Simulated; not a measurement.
# Os2Ga4, HSE06: a self-consistent calculation at fixed positions

Program: an electronic-structure code (development build), plane waves with its own PAW datasets. The cell matches entry 1522721 of the Crystallography Open Database, at 0.971 times its volume per atom.

## Input

Lengths are in Å, energies in eV and positions fractional. Keys for the starting density, mixing and convergence are left out.

```yaml
crystal:
  lattice:
    - [0.0, 2.34665291, 4.33041625]
    - [4.08040365, 0.0, 4.33041625]
    - [4.08040365, 2.34665291, 0.0]
  atoms:
    - { symbol: Os, position: [0.0, 0.0, 0.0] }
    - { symbol: Os, position: [0.25, 0.25, 0.25] }
    - { symbol: Ga, position: [0.67, 0.33, 0.33] }
    - { symbol: Ga, position: [0.33, 0.67, 0.67] }
    - { symbol: Ga, position: [0.58, 0.92, 0.92] }
    - { symbol: Ga, position: [0.92, 0.58, 0.58] }
kpoints:
  mp_grid: { grid: [3, 3, 3], shift: [0, 0, 0] }
magnetization:
  spin_polarized: false
scf:
  occupations: { method: methfessel_paxton, width: 0.0848 }
hamiltonian:
  pseudopotentials: { kind: paw }
  xc: hse06
basis:
  ecutwfc: 420
```

## Result

The hybrid ran on the mesh above. Its free energy and density were then corrected to a 5×5×5 mesh, by adding the change that a PBE run showed between the two meshes.

- Free energy: -37907.2509 eV per cell, -6317.8751 eV per atom (its zero depends on the PAW datasets)
- Valence electrons: 84
- k-points at the start of the run: 8
- Spin: not polarised

Electrons near each atom are the smooth valence density's integral over a sphere (radii in Å: Os 1.40, Ga 1.40). The spheres may overlap, only waves up to 11 Å⁻¹ are summed, and the values aren't ionic charges.

| Atom | Electrons |
|---|---|
| Os 1 | 15.08 |
| Os 2 | 15.08 |
| Ga 3 | 12.56 |
| Ga 4 | 12.56 |
| Ga 5 | 12.56 |
| Ga 6 | 12.56 |

Long-wave Fourier components of the smooth valence density, as its integral over the cell times exp(-iG·r), in electrons:

| h k l | d, Å | Re | Im |
|---|---|---|---|
| 0 0 1 | 3.682 | 1.25 | -1.25 |
| 0 1 0 | 3.682 | 1.25 | -1.25 |
| 1 0 0 | 3.682 | 1.25 | -1.25 |
| 1 1 1 | 3.682 | 1.25 | 1.25 |
| 1 0 -1 | 2.970 | -1.27 | 0.00 |
| 1 2 1 | 2.970 | -1.27 | 0.00 |
| 1 1 -1 | 2.354 | -0.84 | 0.84 |
| 1 2 0 | 2.354 | -0.84 | -0.84 |
| 2 1 0 | 2.354 | -0.84 | -0.84 |
| 2 2 1 | 2.354 | -0.84 | 0.84 |
| 0 1 2 | 2.271 | 21.6 | 21.6 |
| 0 2 1 | 2.271 | 21.6 | 21.6 |
| 1 2 2 | 2.271 | 21.6 | -21.6 |
| 1 -1 -1 | 2.271 | 21.6 | 21.6 |

This state isn't known to be the ground state.
